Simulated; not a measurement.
# Er2S4Tl2, a composed functional: a self-consistent calculation at fixed positions

Program: an electronic-structure code (development build), plane waves with its own PAW datasets. The cell is strained, with displaced atoms. It was generated, and needn't be a real material.

## Input

Lengths are in Å, energies in eV and positions fractional. Keys for the starting density, mixing and convergence are left out.

```yaml
crystal:
  lattice:
    - [5.889194, 3.30291, -0.092831]
    - [-2.095375, 3.532079, 0.120945]
    - [-0.135693, -2.169336, 7.507553]
  atoms:
    - { symbol: Er, position: [0.00426, 0.017256, 0.992531] }
    - { symbol: Er, position: [0.526396, 0.498149, 0.974383] }
    - { symbol: S, position: [0.132244, 0.422937, 0.829328] }
    - { symbol: S, position: [0.601836, 0.999581, 0.835013] }
    - { symbol: S, position: [0.384478, 0.013766, 0.204049] }
    - { symbol: S, position: [0.875061, 0.677786, 0.22076] }
    - { symbol: Tl, position: [0.22876, 0.750329, 0.506169] }
    - { symbol: Tl, position: [0.718798, 0.27997, 0.471775] }
kpoints:
  mp_grid: { grid: [3, 5, 3], shift: [0.0, 0.0, 0.5] }
magnetization:
  spin_polarized: false
scf:
  occupations: { method: fermi_dirac }
  lower_state_search: "off"
hamiltonian:
  pseudopotentials: { kind: paw }
  xc:
    exchange: { pbe: { weight: 1.0, kappa: 1.141, mu: 0.2749 } }
    correlation: { pbe: { weight: 1.0, beta: 0.0779 } }
basis:
  ecutwfc: 420
```

## Result

- Free energy: -51067.5911 eV per cell, -6383.4489 eV per atom (its zero depends on the PAW datasets)
- Energy extrapolated to zero smearing: -51067.0316 eV per cell
- Valence electrons: 94
- k-points at the start of the run: 23
- Spin: not polarised

Electrons near each atom are the smooth valence density's integral over a sphere (radii in Å: Er 1.40, S 1.32, Tl 1.40). The spheres may overlap, only waves up to 11 Å⁻¹ are summed, and the values aren't ionic charges.

| Atom | Electrons |
|---|---|
| Er 1 | 19.98 |
| Er 2 | 20.23 |
| S 3 | 5.42 |
| S 4 | 5.61 |
| S 5 | 5.27 |
| S 6 | 5.32 |
| Tl 7 | 11.15 |
| Tl 8 | 11.17 |

Long-wave Fourier components of the smooth valence density, as its integral over the cell times exp(-iG·r), in electrons:

| h k l | d, Å | Re | Im |
|---|---|---|---|
| 0 0 1 | 7.541 | 25.1 | 1.49 |
| 1 0 0 | 6.649 | -1.32 | 2.09 |
| 1 0 -1 | 5.479 | -2.41 | 4.32 |
| 1 0 1 | 4.608 | 2.65 | 0.24 |
| 0 1 0 | 4.017 | 0.87 | -0.53 |
| 0 1 -1 | 3.899 | -0.14 | 0.69 |
| 0 0 2 | 3.770 | 38.1 | 12.0 |
| 1 0 -2 | 3.554 | 4.65 | 5.70 |
| 1 -1 0 | 3.533 | 11.1 | -5.95 |
| 1 1 -1 | 3.410 | 14.1 | -7.03 |
| 1 1 0 | 3.351 | 34.9 | -1.28 |
| 2 0 0 | 3.325 | 16.5 | -10.7 |
| 1 -1 1 | 3.318 | 33.3 | 5.89 |
| 0 1 1 | 3.274 | 4.77 | -5.17 |

This state isn't known to be the ground state.
